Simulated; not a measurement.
# Br6Ti2, PBE: a self-consistent calculation at fixed positions

Program: an electronic-structure code (development build), plane waves with its own PAW datasets. The cell is disordered. It was generated, and needn't be a real material.

## Input

Lengths are in Å, energies in eV and positions fractional. Keys for the starting density, mixing and convergence are left out.

```yaml
crystal:
  lattice:
    - [6.333639, 0.792376, -0.230607]
    - [-0.693778, 6.631621, -0.036763]
    - [-0.833688, -0.190563, 5.44564]
  atoms:
    - { symbol: Br, position: [0.692253, 0.818094, 0.267374] }
    - { symbol: Br, position: [0.970667, 0.458333, 0.270273] }
    - { symbol: Br, position: [0.991868, 0.220681, 0.773604] }
    - { symbol: Br, position: [0.662396, 0.557498, 0.772252] }
    - { symbol: Br, position: [0.591926, 0.995764, 0.729255] }
    - { symbol: Br, position: [0.446889, 0.338896, 0.112441] }
    - { symbol: Ti, position: [0.16151, 0.004758, 0.306551] }
    - { symbol: Ti, position: [0.153834, 0.678352, 0.795147] }
kpoints:
  mp_grid: { grid: [3, 3, 4], shift: [0.5, 0.5, 0.5] }
magnetization:
  spin_polarized: false
scf:
  occupations: { method: fermi_dirac }
  lower_state_search: "off"
hamiltonian:
  pseudopotentials: { kind: paw }
  xc: pbe
basis:
  ecutwfc: 420
```

## Result

- Free energy: -21695.5037 eV per cell, -2711.9380 eV per atom (its zero depends on the PAW datasets)
- Energy extrapolated to zero smearing: -21695.2908 eV per cell
- Valence electrons: 66
- k-points at the start of the run: 18
- Spin: not polarised

Electrons near each atom are the smooth valence density's integral over a sphere (radii in Å: Br 1.40, Ti 1.40). The spheres may overlap, only waves up to 11 Å⁻¹ are summed, and the values aren't ionic charges.

| Atom | Electrons |
|---|---|
| Br 1 | 5.92 |
| Br 2 | 5.94 |
| Br 3 | 5.94 |
| Br 4 | 5.95 |
| Br 5 | 5.91 |
| Br 6 | 5.93 |
| Ti 7 | 10.20 |
| Ti 8 | 10.19 |

Long-wave Fourier components of the smooth valence density, as its integral over the cell times exp(-iG·r), in electrons:

| h k l | d, Å | Re | Im |
|---|---|---|---|
| 0 1 0 | 6.665 | 0.95 | 4.28 |
| 1 0 0 | 6.270 | 7.24 | -4.30 |
| 0 0 1 | 5.411 | 2.93 | 1.93 |
| 1 1 0 | 4.604 | -1.01 | -3.83 |
| 1 0 -1 | 4.545 | -0.58 | 0.34 |
| 1 -1 0 | 4.531 | -1.11 | -3.85 |
| 0 1 -1 | 4.244 | -1.82 | 5.45 |
| 0 1 1 | 4.159 | -11.2 | -8.01 |
| 1 1 -1 | 3.807 | 8.72 | 1.07 |
| 1 0 1 | 3.759 | -4.78 | -1.85 |
| 1 -1 -1 | 3.705 | 6.90 | 12.3 |
| 0 2 0 | 3.333 | 4.91 | -2.47 |
| 1 -1 1 | 3.281 | -7.25 | -11.6 |
| 1 1 1 | 3.268 | -5.37 | 9.88 |

This state isn't known to be the ground state.
